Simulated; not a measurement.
# TaO3, r2SCAN: a self-consistent calculation at fixed positions

Program: an electronic-structure code (development build), plane waves with its own PAW datasets. The cell is a known structure type with other elements put in, at an estimated volume. It was generated, and needn't be a real material.

## Input

Lengths are in Å, energies in eV and positions fractional. Keys for the starting density, mixing and convergence are left out.

```yaml
crystal:
  lattice:
    - [3.650504, 0.0, 0.0]
    - [0.0, 3.650504, 0.0]
    - [0.0, 0.0, 3.650504]
  atoms:
    - { symbol: Ta, position: [0.0, 0.0, 0.0] }
    - { symbol: O, position: [0.5, 0.0, 0.0] }
    - { symbol: O, position: [0.0, 0.5, 0.0] }
    - { symbol: O, position: [0.0, 0.0, 0.5] }
kpoints:
  mp_grid: { grid: [5, 5, 5], shift: [0.5, 0.5, 0.5] }
magnetization:
  spin_polarized: false
scf:
  occupations: { method: fermi_dirac }
  lower_state_search: "off"
hamiltonian:
  pseudopotentials: { kind: paw }
  xc: r2scan
basis:
  ecutwfc: 500
```

## Result

- Free energy: -11649.6580 eV per cell, -2912.4145 eV per atom (its zero depends on the PAW datasets)
- Energy extrapolated to zero smearing: -11649.6061 eV per cell
- Valence electrons: 31
- k-points at the start of the run: 10
- Spin: not polarised

Electrons near each atom are the smooth valence density's integral over a sphere (radii in Å: Ta 1.40, O 0.95). The spheres may overlap, only waves up to 11 Å⁻¹ are summed, and the values aren't ionic charges.

| Atom | Electrons |
|---|---|
| Ta 1 | 13.61 |
| O 2 | 5.93 |
| O 3 | 5.93 |
| O 4 | 5.93 |

Long-wave Fourier components of the smooth valence density, as its integral over the cell times exp(-iG·r), in electrons:

| h k l | d, Å | Re | Im |
|---|---|---|---|
| 0 0 1 | 3.651 | 12.8 | 0.00 |
| 0 1 0 | 3.651 | 12.8 | 0.00 |
| 1 0 0 | 3.651 | 12.8 | 0.00 |
| 0 1 1 | 2.581 | 1.37 | 0.00 |
| 0 1 -1 | 2.581 | 1.37 | 0.00 |
| 1 0 1 | 2.581 | 1.37 | 0.00 |
| 1 0 -1 | 2.581 | 1.37 | 0.00 |
| 1 1 0 | 2.581 | 1.37 | 0.00 |
| 1 -1 0 | 2.581 | 1.37 | 0.00 |
| 1 1 1 | 2.108 | -5.92 | 0.00 |
| 1 1 -1 | 2.108 | -5.92 | 0.00 |
| 1 -1 1 | 2.108 | -5.92 | 0.00 |
| 1 -1 -1 | 2.108 | -5.92 | 0.00 |
| 0 0 2 | 1.825 | 11.1 | 0.00 |

This state isn't known to be the ground state.
